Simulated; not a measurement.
# Pd2Cl2FeKF3, PBE: a self-consistent calculation at fixed positions

Program: an electronic-structure code (development build), plane waves with its own PAW datasets. The cell is a stack of two films. It was generated, and needn't be a real material.

## Input

Lengths are in Å, energies in eV and positions fractional. Keys for the starting density, mixing and convergence are left out.

```yaml
crystal:
  lattice:
    - [4.785601, 0.073224, -0.034092]
    - [0.061124, 3.885167, -0.02871]
    - [-0.060408, -0.060942, 8.32618]
  atoms:
    - { symbol: Pd, position: [0.374281, 0.408093, 0.12153] }
    - { symbol: Pd, position: [0.874704, 0.905707, 0.363625] }
    - { symbol: Cl, position: [0.867544, 0.388053, 0.122453] }
    - { symbol: Cl, position: [0.365694, 0.900105, 0.363992] }
    - { symbol: Fe, position: [0.081278, 0.617543, 0.864768] }
    - { symbol: K, position: [0.578463, 0.115144, 0.629682] }
    - { symbol: F, position: [0.071901, 0.119836, 0.855453] }
    - { symbol: F, position: [0.066498, 0.5992, 0.637472] }
    - { symbol: F, position: [0.587779, 0.625352, 0.856854] }
kpoints:
  mp_grid: { grid: [4, 5, 2], shift: [0.5, 0.0, 0.0] }
magnetization:
  spin_polarized: false
scf:
  occupations: { method: fermi_dirac }
  lower_state_search: "off"
hamiltonian:
  pseudopotentials: { kind: paw }
  xc: pbe
basis:
  ecutwfc: 420
```

## Result

- Free energy: -24547.1677 eV per cell, -2727.4631 eV per atom (its zero depends on the PAW datasets)
- Energy extrapolated to zero smearing: -24546.9747 eV per cell
- Valence electrons: 96
- k-points at the start of the run: 20
- Spin: not polarised

Electrons near each atom are the smooth valence density's integral over a sphere (radii in Å: Pd 1.40, Cl 1.28, Fe 1.40, K 1.40, F 0.96). The spheres may overlap, only waves up to 11 Å⁻¹ are summed, and the values aren't ionic charges.

| Atom | Electrons |
|---|---|
| Pd 1 | 17.11 |
| Pd 2 | 17.13 |
| Cl 3 | 6.28 |
| Cl 4 | 6.33 |
| Fe 5 | 15.66 |
| K 6 | 7.95 |
| F 7 | 6.71 |
| F 8 | 6.66 |
| F 9 | 6.62 |

Long-wave Fourier components of the smooth valence density, as its integral over the cell times exp(-iG·r), in electrons:

| h k l | d, Å | Re | Im |
|---|---|---|---|
| 0 0 1 | 8.325 | 9.92 | -0.54 |
| 1 0 0 | 4.784 | 12.0 | -5.51 |
| 1 0 -1 | 4.173 | -5.93 | -21.6 |
| 0 0 2 | 4.162 | -7.81 | 12.4 |
| 1 0 1 | 4.123 | 2.92 | -4.63 |
| 0 1 0 | 3.884 | -9.45 | 8.17 |
| 0 1 -1 | 3.539 | -19.8 | 0.69 |
| 0 1 1 | 3.500 | -30.7 | -15.5 |
| 1 0 -2 | 3.162 | 3.14 | -22.1 |
| 1 0 2 | 3.119 | -9.38 | 21.3 |
| 1 1 0 | 3.062 | -0.83 | 26.0 |
| 1 -1 0 | 2.970 | 5.22 | 1.72 |
| 1 1 -1 | 2.893 | -1.68 | 1.30 |
| 0 1 -2 | 2.860 | 23.1 | -19.0 |

This state isn't known to be the ground state.
